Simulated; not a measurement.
# Li2Fe2O4, LDA: a self-consistent calculation at fixed positions

Program: an electronic-structure code (development build), plane waves with its own PAW datasets. The cell is a known structure type with other elements put in, at an estimated volume. It was generated, and needn't be a real material.

## Input

Lengths are in Å, energies in eV and positions fractional. Keys for the starting density, mixing and convergence are left out.

```yaml
crystal:
  lattice:
    - [4.54017738, 0.0, 0.0]
    - [0.0, 2.78401727, 0.0]
    - [0.0, 0.0, 5.70436833]
  atoms:
    - { symbol: Li, position: [0.25, 0.25, 0.083] }
    - { symbol: Li, position: [0.75, 0.75, 0.917] }
    - { symbol: Fe, position: [0.25, 0.25, 0.631], spin: 4, spin_axis: [0.0, 0.0, 1.0] }
    - { symbol: Fe, position: [0.75, 0.75, 0.369], spin: -4, spin_axis: [0.0, 0.0, 1.0] }
    - { symbol: O, position: [0.75, 0.25, 0.141] }
    - { symbol: O, position: [0.25, 0.75, 0.859] }
    - { symbol: O, position: [0.75, 0.25, 0.612] }
    - { symbol: O, position: [0.25, 0.75, 0.388] }
kpoints:
  mp_grid: { grid: [4, 6, 3], shift: [0.0, 0.5, 0.0] }
magnetization:
  noncollinear: true
  spin_orbit: false
scf:
  occupations: { method: gaussian, width: 0.1442 }
hamiltonian:
  pseudopotentials: { kind: paw }
  xc: lda
basis:
  ecutwfc: 420
```

## Result

- Free energy: -11466.2537 eV per cell, -1433.2817 eV per atom (its zero depends on the PAW datasets)
- Energy extrapolated to zero smearing: -11466.2235 eV per cell
- Valence electrons: 62
- k-points at the start of the run: 18
- Spin: spinor wavefunctions
- Total spin moment of the cell: about (0.0, 0.0, 0.0) μB

Electrons near each atom are the smooth valence density's integral over a sphere (radii in Å: Li 1.40, Fe 1.40, O 0.95). The spheres may overlap, only waves up to 11 Å⁻¹ are summed, and the values aren't ionic charges. The spin moments are the program's own, under a smooth weight round each atom that overlaps its neighbours', so an atom can show some of a neighbour's spin and they needn't add up to the total.

| Atom | Electrons | Spin moment (x, y, z), μB |
|---|---|---|
| Li 1 | 3.65 | 0.00, 0.00, 0.00 |
| Li 2 | 3.65 | 0.00, 0.00, 0.00 |
| Fe 3 | 16.30 | 0.00, 0.00, 2.40 |
| Fe 4 | 16.30 | 0.00, 0.00, -2.40 |
| O 5 | 5.69 | 0.00, 0.00, -0.34 |
| O 6 | 5.69 | 0.00, 0.00, 0.34 |
| O 7 | 5.61 | 0.00, 0.00, -0.09 |
| O 8 | 5.61 | 0.00, 0.00, 0.09 |

Long-wave Fourier components of the smooth valence density, as the integral over the cell of the density times exp(-iG·r), in electrons:

| h k l | d, Å | Re | Im |
|---|---|---|---|
| 0 0 1 | 5.704 | -16.4 | 0.00 |
| 1 0 1 | 3.552 | 17.2 | 0.00 |
| 1 0 -1 | 3.552 | -17.2 | 0.00 |
| 0 0 2 | 2.852 | -0.12 | 0.00 |
| 0 1 1 | 2.502 | 12.1 | 0.00 |
| 0 1 -1 | 2.502 | -12.1 | 0.00 |
| 1 0 2 | 2.415 | -7.76 | 0.00 |
| 1 0 -2 | 2.415 | 7.76 | 0.00 |
| 1 1 0 | 2.373 | -8.05 | 0.00 |
| 1 -1 0 | 2.373 | 8.05 | 0.00 |
| 2 0 0 | 2.270 | -35.9 | 0.00 |
| 1 1 1 | 2.191 | 8.87 | 0.00 |
| 1 1 -1 | 2.191 | 8.87 | 0.00 |
| 1 -1 1 | 2.191 | -8.87 | 0.00 |

This state isn't known to be the ground state.
